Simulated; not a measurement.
# Ba2Sb4, PBEsol: a self-consistent calculation at fixed positions

Program: an electronic-structure code (development build), plane waves with its own PAW datasets. The cell is strained, with displaced atoms. It was generated, and needn't be a real material.

## Input

Lengths are in Å, energies in eV and positions fractional. Keys for the starting density, mixing and convergence are left out.

```yaml
crystal:
  lattice:
    - [5.259299, 0.002525, -0.002001]
    - [0.002125, 4.406949, 0.00809]
    - [-1.922837, 0.016237, 9.457059]
  atoms:
    - { symbol: Ba, position: [0.424508, 0.316412, 0.264414] }
    - { symbol: Ba, position: [0.588892, 0.732906, 0.725621] }
    - { symbol: Sb, position: [0.807789, 0.260416, 0.032297] }
    - { symbol: Sb, position: [0.181883, 0.762695, 0.994994] }
    - { symbol: Sb, position: [0.007056, 0.238212, 0.594482] }
    - { symbol: Sb, position: [0.95531, 0.762154, 0.401044] }
kpoints:
  mp_grid: { grid: [4, 4, 2], shift: [0.5, 0.5, 0.0] }
magnetization:
  spin_polarized: false
scf:
  occupations: { method: fermi_dirac }
  lower_state_search: "off"
hamiltonian:
  pseudopotentials: { kind: paw }
  xc: pbesol
basis:
  ecutwfc: 420
```

## Result

- Free energy: -37361.5830 eV per cell, -6226.9305 eV per atom (its zero depends on the PAW datasets)
- Energy extrapolated to zero smearing: -37361.5453 eV per cell
- Valence electrons: 80
- k-points at the start of the run: 16
- Spin: not polarised

Electrons near each atom are the smooth valence density's integral over a sphere (radii in Å: Ba 1.40, Sb 1.40). The spheres may overlap, only waves up to 11 Å⁻¹ are summed, and the values aren't ionic charges.

| Atom | Electrons |
|---|---|
| Ba 1 | 7.39 |
| Ba 2 | 7.35 |
| Sb 3 | 13.05 |
| Sb 4 | 13.05 |
| Sb 5 | 13.11 |
| Sb 6 | 13.10 |

Long-wave Fourier components of the smooth valence density, as the integral over the cell of the density times exp(-iG·r), in electrons:

| h k l | d, Å | Re | Im |
|---|---|---|---|
| 0 0 1 | 9.456 | 2.67 | -2.80 |
| 1 0 0 | 5.153 | 22.0 | 3.62 |
| 1 0 -1 | 4.960 | -7.44 | -2.09 |
| 0 0 2 | 4.728 | 18.8 | -4.42 |
| 0 1 0 | 4.407 | -1.07 | 0.41 |
| 1 0 1 | 4.188 | -9.08 | -2.61 |
| 0 1 1 | 4.000 | -0.72 | 1.73 |
| 0 1 -1 | 3.989 | -1.09 | -1.66 |
| 1 0 -2 | 3.893 | 21.0 | 0.90 |
| 1 1 0 | 3.352 | 14.3 | -0.51 |
| 1 -1 0 | 3.346 | -7.59 | -0.69 |
| 1 -1 -1 | 3.295 | -6.28 | -2.37 |
| 1 1 -1 | 3.294 | 1.81 | 1.54 |
| 0 1 2 | 3.230 | -17.6 | 0.22 |

This state isn't known to be the ground state.
